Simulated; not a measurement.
# K2O, a composed functional: a self-consistent calculation at fixed positions

Program: an electronic-structure code (development build), plane waves with its own PAW datasets. The cell matches entry 9009055 of the Crystallography Open Database, at 1.037 times its volume per atom.

## Input

Lengths are in Å, energies in eV and positions fractional. Keys for the starting density, mixing and convergence are left out.

```yaml
crystal:
  lattice:
    - [0.0, 3.25723633, 3.25723633]
    - [3.25723633, 0.0, 3.25723633]
    - [3.25723633, 3.25723633, 0.0]
  atoms:
    - { symbol: K, position: [0.25, 0.25, 0.25] }
    - { symbol: K, position: [0.75, 0.75, 0.75] }
    - { symbol: O, position: [0.0, 0.0, 0.0] }
kpoints:
  mp_grid: { grid: [3, 3, 3], shift: [0, 0, 0] }
magnetization:
  spin_polarized: false
scf:
  occupations: { method: fermi_dirac, width: 0.0125 }
hamiltonian:
  pseudopotentials: { kind: paw }
  xc:
    exchange: hjs_pbesol
    correlation: pbesol
    exx: { coeff: 0.203, omega: 0.288 }
basis:
  ecutwfc: 420
```

## Result

The hybrid ran on the mesh above. Its free energy and density were then corrected to a 5×5×5 mesh, by adding the change that a PBEsol run showed between the two meshes.

- Free energy: -3606.5007 eV per cell, -1202.1669 eV per atom (its zero depends on the PAW datasets)
- Valence electrons: 24
- k-points at the start of the run: 4
- Spin: not polarised

Electrons near each atom are the smooth valence density's integral over a sphere (radii in Å: K 1.40, O 0.95). The spheres may overlap, only waves up to 11 Å⁻¹ are summed, and the values aren't ionic charges.

| Atom | Electrons |
|---|---|
| K 1 | 7.88 |
| K 2 | 7.88 |
| O 3 | 5.52 |

Long-wave Fourier components of the smooth valence density, as its integral over the cell times exp(-iG·r), in electrons:

| h k l | d, Å | Re | Im |
|---|---|---|---|
| 0 0 1 | 3.761 | 5.41 | 0.00 |
| 0 1 0 | 3.761 | 5.41 | 0.00 |
| 1 0 0 | 3.761 | 5.41 | 0.00 |
| 1 1 1 | 3.761 | 5.41 | 0.00 |
| 0 1 1 | 3.257 | -5.98 | 0.00 |
| 1 0 1 | 3.257 | -5.98 | 0.00 |
| 1 1 0 | 3.257 | -5.98 | 0.00 |
| 1 2 1 | 2.303 | 11.0 | 0.00 |
| 2 1 1 | 2.303 | 11.0 | 0.00 |
| 0 1 -1 | 2.303 | 11.0 | 0.00 |
| 1 0 -1 | 2.303 | 11.0 | 0.00 |
| 1 1 2 | 2.303 | 11.0 | 0.00 |
| 1 -1 0 | 2.303 | 11.0 | 0.00 |
| 0 1 2 | 1.964 | 2.80 | 0.00 |

This state isn't known to be the ground state.
